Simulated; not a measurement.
# Hf8Zn16, r2SCAN: a self-consistent calculation at fixed positions

Program: an electronic-structure code (development build), plane waves with its own PAW datasets. The cell is strained, with displaced atoms. It was generated, and needn't be a real material.

## Input

Lengths are in Å, energies in eV and positions fractional. Keys for the starting density, mixing and convergence are left out.

```yaml
crystal:
  lattice:
    - [-3.550313, -0.005208, 3.498203]
    - [3.789803, -7.437393, 3.748108]
    - [3.732653, 7.369828, 3.670127]
  atoms:
    - { symbol: Hf, position: [0.015991, 0.996802, 0.994664] }
    - { symbol: Hf, position: [0.998726, 0.500783, 0.502216] }
    - { symbol: Hf, position: [0.492699, 0.002672, 0.506882] }
    - { symbol: Hf, position: [0.517514, 0.499231, 0.999715] }
    - { symbol: Hf, position: [0.005062, 0.124942, 0.376683] }
    - { symbol: Hf, position: [0.995572, 0.620028, 0.875966] }
    - { symbol: Hf, position: [0.500851, 0.116881, 0.868856] }
    - { symbol: Hf, position: [0.500013, 0.615549, 0.372401] }
    - { symbol: Zn, position: [0.996689, 0.3198, 0.941125] }
    - { symbol: Zn, position: [0.008898, 0.805719, 0.433085] }
    - { symbol: Zn, position: [0.510262, 0.309716, 0.436732] }
    - { symbol: Zn, position: [0.507995, 0.820929, 0.944742] }
    - { symbol: Zn, position: [0.256332, 0.311928, 0.191926] }
    - { symbol: Zn, position: [0.235349, 0.81108, 0.693524] }
    - { symbol: Zn, position: [0.739298, 0.316511, 0.684549] }
    - { symbol: Zn, position: [0.748621, 0.815018, 0.191188] }
    - { symbol: Zn, position: [0.255134, 0.309169, 0.683646] }
    - { symbol: Zn, position: [0.252694, 0.819514, 0.181247] }
    - { symbol: Zn, position: [0.763626, 0.308531, 0.180554] }
    - { symbol: Zn, position: [0.741279, 0.812384, 0.681355] }
    - { symbol: Zn, position: [0.004616, 0.065481, 0.683912] }
    - { symbol: Zn, position: [0.007608, 0.561421, 0.192722] }
    - { symbol: Zn, position: [0.495451, 0.066462, 0.196686] }
    - { symbol: Zn, position: [0.502588, 0.563756, 0.680102] }
kpoints:
  mp_grid: { grid: [4, 2, 2], shift: [0.5, 0.5, 0.0] }
magnetization:
  spin_polarized: false
scf:
  occupations: { method: cold, width: 0.0268 }
  lower_state_search: "off"
hamiltonian:
  pseudopotentials: { kind: paw }
  xc: r2scan
basis:
  ecutwfc: 500
```

## Result

- Free energy: -179080.6920 eV per cell, -7461.6955 eV per atom (its zero depends on the PAW datasets)
- Energy extrapolated to zero smearing: -179080.6907 eV per cell
- Valence electrons: 400
- k-points at the start of the run: 8
- Spin: not polarised

Electrons near each atom are the smooth valence density's integral over a sphere (radii in Å: Hf 1.40, Zn 1.40). The spheres may overlap, only waves up to 11 Å⁻¹ are summed, and the values aren't ionic charges.

| Atom | Electrons |
|---|---|
| Hf 1 | 23.91 |
| Hf 2 | 23.91 |
| Hf 3 | 23.90 |
| Hf 4 | 23.91 |
| Hf 5 | 23.89 |
| Hf 6 | 23.90 |
| Hf 7 | 23.91 |
| Hf 8 | 23.89 |
| Zn 9 | 11.57 |
| Zn 10 | 11.57 |
| Zn 11 | 11.64 |
| Zn 12 | 11.59 |
| Zn 13 | 11.61 |
| Zn 14 | 11.61 |
| Zn 15 | 11.62 |
| Zn 16 | 11.58 |
| Zn 17 | 11.60 |
| Zn 18 | 11.59 |
| Zn 19 | 11.59 |
| Zn 20 | 11.58 |
| Zn 21 | 11.58 |
| Zn 22 | 11.60 |
| Zn 23 | 11.62 |
| Zn 24 | 11.59 |

Long-wave Fourier components of the smooth valence density, as its integral over the cell times exp(-iG·r), in electrons:

| h k l | d, Å | Re | Im |
|---|---|---|---|
| 0 1 0 | 8.652 | -0.27 | -1.32 |
| 0 0 1 | 8.547 | -1.85 | 0.93 |
| 0 1 -1 | 7.403 | 1.39 | 0.27 |
| 0 1 1 | 5.282 | 0.48 | 4.77 |
| 1 0 0 | 4.984 | -0.39 | -0.71 |
| 0 2 -1 | 4.494 | 1.44 | 2.82 |
| 0 1 -2 | 4.449 | -1.68 | 0.99 |
| 1 -1 0 | 4.338 | -1.51 | -9.06 |
| 1 0 -1 | 4.330 | 2.62 | 2.48 |
| 0 2 0 | 4.326 | 34.0 | -27.0 |
| 1 1 0 | 4.299 | -2.04 | -5.54 |
| 1 0 1 | 4.281 | -0.34 | 1.01 |
| 0 0 2 | 4.274 | 27.2 | 25.4 |
| 1 1 -1 | 4.138 | 25.9 | 23.3 |

This state isn't known to be the ground state.
